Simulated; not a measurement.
# Ir2V2, LDA with spin-orbit coupling: a self-consistent calculation at fixed positions

Program: an electronic-structure code (development build), plane waves with its own PAW datasets. The cell matches entry 2310206 of the Crystallography Open Database, at 1.021 times its volume per atom.

## Input

Lengths are in Å, energies in eV and positions fractional. Keys for the starting density, mixing and convergence are left out.

```yaml
crystal:
  lattice:
    - [2.915375, 3.401187, 0.0]
    - [2.915375, -3.401187, 0.0]
    - [0.0, 0.0, -2.815192]
  atoms:
    - { symbol: Ir, position: [0.22, 0.78, 0.5], spin: 1, spin_axis: [0.0, 0.0, -1.0] }
    - { symbol: Ir, position: [0.78, 0.22, 0.5], spin: 1, spin_axis: [0.0, 0.0, -1.0] }
    - { symbol: V, position: [0.28, 0.28, 0.0], spin: 2, spin_axis: [0.0, 0.0, -1.0] }
    - { symbol: V, position: [0.72, 0.72, 0.0], spin: 2, spin_axis: [0.0, 0.0, -1.0] }
kpoints:
  mp_grid: { grid: [4, 4, 6], shift: [0.0, 0.0, 0.5] }
magnetization:
  noncollinear: true
  spin_orbit: true
scf:
  occupations: { method: gaussian, width: 0.0908 }
hamiltonian:
  pseudopotentials: { kind: paw_fr }
  xc: lda
basis:
  ecutwfc: 420
```

## Result

- Free energy: -29110.8855 eV per cell, -7277.7214 eV per atom (its zero depends on the PAW datasets)
- Energy extrapolated to zero smearing: -29110.8781 eV per cell
- Valence electrons: 60
- k-points at the start of the run: 21
- Spin: spinor wavefunctions
- Total spin moment of the cell: about (0.0, 0.0, -0.6) μB

Electrons near each atom are the smooth valence density's integral over a sphere (radii in Å: Ir 1.40, V 1.40). The spheres may overlap, only waves up to 11 Å⁻¹ are summed, and the values aren't ionic charges. The spin moments are the program's own, under a smooth weight round each atom that overlaps its neighbours', so an atom can show some of a neighbour's spin and they needn't add up to the total.

| Atom | Electrons | Spin moment (x, y, z), μB |
|---|---|---|
| Ir 1 | 16.16 | 0.00, 0.00, 0.00 |
| Ir 2 | 16.16 | 0.00, 0.00, 0.00 |
| V 3 | 12.56 | 0.00, 0.00, -0.24 |
| V 4 | 12.56 | 0.00, 0.00, -0.24 |

Long-wave Fourier components of the smooth valence density, as its integral over the cell times exp(-iG·r), in electrons:

| h k l | d, Å | Re | Im |
|---|---|---|---|
| 1 0 0 | 4.427 | 1.00 | 0.00 |
| 0 1 0 | 4.427 | 1.00 | 0.00 |
| 1 -1 0 | 3.401 | -2.43 | 0.00 |
| 1 1 0 | 2.915 | 4.16 | 0.00 |
| 0 0 1 | 2.815 | -2.70 | 0.00 |
| 0 1 1 | 2.376 | -5.34 | 0.00 |
| 0 1 -1 | 2.376 | -5.34 | 0.00 |
| 1 0 1 | 2.376 | -5.34 | 0.00 |
| 1 0 -1 | 2.376 | -5.34 | 0.00 |
| 2 0 0 | 2.213 | -24.2 | 0.00 |
| 0 2 0 | 2.213 | -24.2 | 0.00 |
| 1 -1 1 | 2.169 | 24.4 | 0.00 |
| 1 -1 -1 | 2.169 | 24.4 | 0.00 |
| 2 -1 0 | 2.113 | -8.92 | 0.00 |

This state isn't known to be the ground state.
